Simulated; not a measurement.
# Ba2Co2S4, PBEsol: a self-consistent calculation at fixed positions

Program: an electronic-structure code (development build), plane waves with its own PAW datasets. The cell matches entry 1005016 of the Crystallography Open Database, at 1.014 times its volume per atom.

## Input

Lengths are in Å, energies in eV and positions fractional. Keys for the starting density, mixing and convergence are left out.

```yaml
crystal:
  lattice:
    - [3.23550138, 3.26126966, 0.0]
    - [3.23550138, -3.26126966, 0.0]
    - [0.0, 0.0, -8.98182778]
  atoms:
    - { symbol: Ba, position: [0.25, 0.75, 0.8019] }
    - { symbol: Ba, position: [0.75, 0.25, 0.1981] }
    - { symbol: Co, position: [0.25, 0.75, 0.4068], spin: 3, spin_axis: [0.0, 0.0, -1.0] }
    - { symbol: Co, position: [0.75, 0.25, 0.5932], spin: -3, spin_axis: [0.0, 0.0, -1.0] }
    - { symbol: S, position: [0.25, 0.75, 0.1504] }
    - { symbol: S, position: [0.75, 0.25, 0.8496] }
    - { symbol: S, position: [0.75, 0.75, 0.5] }
    - { symbol: S, position: [0.25, 0.25, 0.5] }
kpoints:
  mp_grid: { grid: [4, 4, 2], shift: [0.0, 0.0, 0.5] }
magnetization:
  noncollinear: true
  spin_orbit: false
scf:
  occupations: { method: cold, width: 0.0153 }
hamiltonian:
  pseudopotentials: { kind: paw }
  xc: pbesol
basis:
  ecutwfc: 420
```

## Result

- Free energy: -25459.7794 eV per cell, -3182.4724 eV per atom (its zero depends on the PAW datasets)
- Energy extrapolated to zero smearing: -25459.7794 eV per cell
- Valence electrons: 78
- k-points at the start of the run: 7
- Spin: spinor wavefunctions
- Total spin moment of the cell: about (0.0, 0.0, 0.0) μB

Electrons near each atom are the smooth valence density's integral over a sphere (radii in Å: Ba 1.40, Co 1.39, S 1.32). The spheres may overlap, only waves up to 11 Å⁻¹ are summed, and the values aren't ionic charges. The spin moments are the program's own, under a smooth weight round each atom that overlaps its neighbours', so an atom can show some of a neighbour's spin and they needn't add up to the total.

| Atom | Electrons | Spin moment (x, y, z), μB |
|---|---|---|
| Ba 1 | 7.34 | 0.00, 0.00, -0.01 |
| Ba 2 | 7.34 | 0.00, 0.00, 0.01 |
| Co 3 | 16.53 | 0.00, 0.00, -1.40 |
| Co 4 | 16.53 | 0.00, 0.00, 1.40 |
| S 5 | 5.30 | 0.00, 0.00, -0.09 |
| S 6 | 5.30 | 0.00, 0.00, 0.09 |
| S 7 | 5.31 | 0.00, 0.00, 0.00 |
| S 8 | 5.31 | 0.00, 0.00, 0.00 |

Long-wave Fourier components of the smooth valence density, as its integral over the cell times exp(-iG·r), in electrons:

| h k l | d, Å | Re | Im |
|---|---|---|---|
| 0 0 1 | 8.982 | -26.1 | 0.00 |
| 0 0 2 | 4.491 | 7.70 | 0.00 |
| 0 1 1 | 4.090 | 12.1 | 0.00 |
| 0 1 -1 | 4.090 | -12.1 | 0.00 |
| 1 0 1 | 4.090 | -12.1 | 0.00 |
| 1 0 -1 | 4.090 | 12.1 | 0.00 |
| 1 -1 0 | 3.261 | -34.1 | 0.00 |
| 1 1 0 | 3.236 | 33.9 | 0.00 |
| 0 1 2 | 3.211 | -22.9 | 0.00 |
| 0 1 -2 | 3.211 | 22.9 | 0.00 |
| 1 0 2 | 3.211 | 22.9 | 0.00 |
| 1 0 -2 | 3.211 | -22.9 | 0.00 |
| 1 -1 1 | 3.066 | 10.2 | 0.00 |
| 1 -1 -1 | 3.066 | 10.2 | 0.00 |

A later search on this cell and these settings reached a state 1.1 meV per atom lower, so the state above isn't the ground state.
